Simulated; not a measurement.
# Sc2Si2O7, PBE: a self-consistent calculation at fixed positions

Program: an electronic-structure code (development build), plane waves with its own PAW datasets. The cell is strained, with displaced atoms. It was generated, and needn't be a real material.

## Input

Lengths are in Å, energies in eV and positions fractional. Keys for the starting density, mixing and convergence are left out.

```yaml
crystal:
  lattice:
    - [3.331847, 4.113896, -0.065343]
    - [3.432566, -4.190903, 0.089479]
    - [1.093308, 0.070655, -4.627825]
  atoms:
    - { symbol: Sc, position: [0.303051, 0.68592, 0.495254] }
    - { symbol: Sc, position: [0.696772, 0.300226, 0.498197] }
    - { symbol: Si, position: [0.21626, 0.238765, 0.038681] }
    - { symbol: Si, position: [0.773879, 0.76328, 0.945626] }
    - { symbol: O, position: [0.009509, 0.011178, 0.983836] }
    - { symbol: O, position: [0.427125, 0.404926, 0.753077] }
    - { symbol: O, position: [0.629739, 0.593338, 0.214064] }
    - { symbol: O, position: [0.411159, 0.128306, 0.256137] }
    - { symbol: O, position: [0.904739, 0.599652, 0.714738] }
    - { symbol: O, position: [0.596645, 0.878589, 0.726738] }
    - { symbol: O, position: [0.105846, 0.4425, 0.255657] }
kpoints:
  mp_grid: { grid: [4, 4, 4], shift: [0.0, 0.0, 0.0] }
magnetization:
  spin_polarized: false
scf:
  occupations: { method: fermi_dirac }
  lower_state_search: "off"
hamiltonian:
  pseudopotentials: { kind: paw }
  xc: pbe
basis:
  ecutwfc: 420
```

## Result

- Free energy: -9530.1377 eV per cell, -866.3762 eV per atom (its zero depends on the PAW datasets)
- Energy extrapolated to zero smearing: -9530.1377 eV per cell
- Valence electrons: 72
- k-points at the start of the run: 36
- Spin: not polarised

Electrons near each atom are the smooth valence density's integral over a sphere (radii in Å: Sc 1.40, Si 1.40, O 0.95). The spheres may overlap, only waves up to 11 Å⁻¹ are summed, and the values aren't ionic charges.

| Atom | Electrons |
|---|---|
| Sc 1 | 9.72 |
| Sc 2 | 9.89 |
| Si 3 | 6.81 |
| Si 4 | 7.58 |
| O 5 | 5.98 |
| O 6 | 5.91 |
| O 7 | 6.00 |
| O 8 | 5.76 |
| O 9 | 5.85 |
| O 10 | 5.80 |
| O 11 | 5.80 |

Long-wave Fourier components of the smooth valence density, as its integral over the cell times exp(-iG·r), in electrons:

| h k l | d, Å | Re | Im |
|---|---|---|---|
| 0 1 0 | 5.239 | -11.3 | 0.45 |
| 1 0 0 | 5.082 | -8.46 | 1.23 |
| 0 0 1 | 4.629 | -8.16 | 0.34 |
| 1 -1 0 | 4.149 | 0.59 | -1.76 |
| 1 0 1 | 3.819 | 2.55 | -0.64 |
| 0 1 1 | 3.777 | 2.77 | 0.90 |
| 1 1 0 | 3.293 | 0.09 | 1.34 |
| 0 1 -1 | 3.226 | 15.3 | -1.86 |
| 1 -1 1 | 3.147 | 17.1 | 1.61 |
| 1 0 -1 | 3.128 | 13.9 | -0.08 |
| 1 -1 -1 | 3.035 | 18.7 | -2.00 |
| 1 1 1 | 3.028 | -12.9 | -0.75 |
| 0 2 0 | 2.620 | 2.14 | -2.53 |
| 1 -2 0 | 2.579 | 10.8 | 0.80 |

This state isn't known to be the ground state.
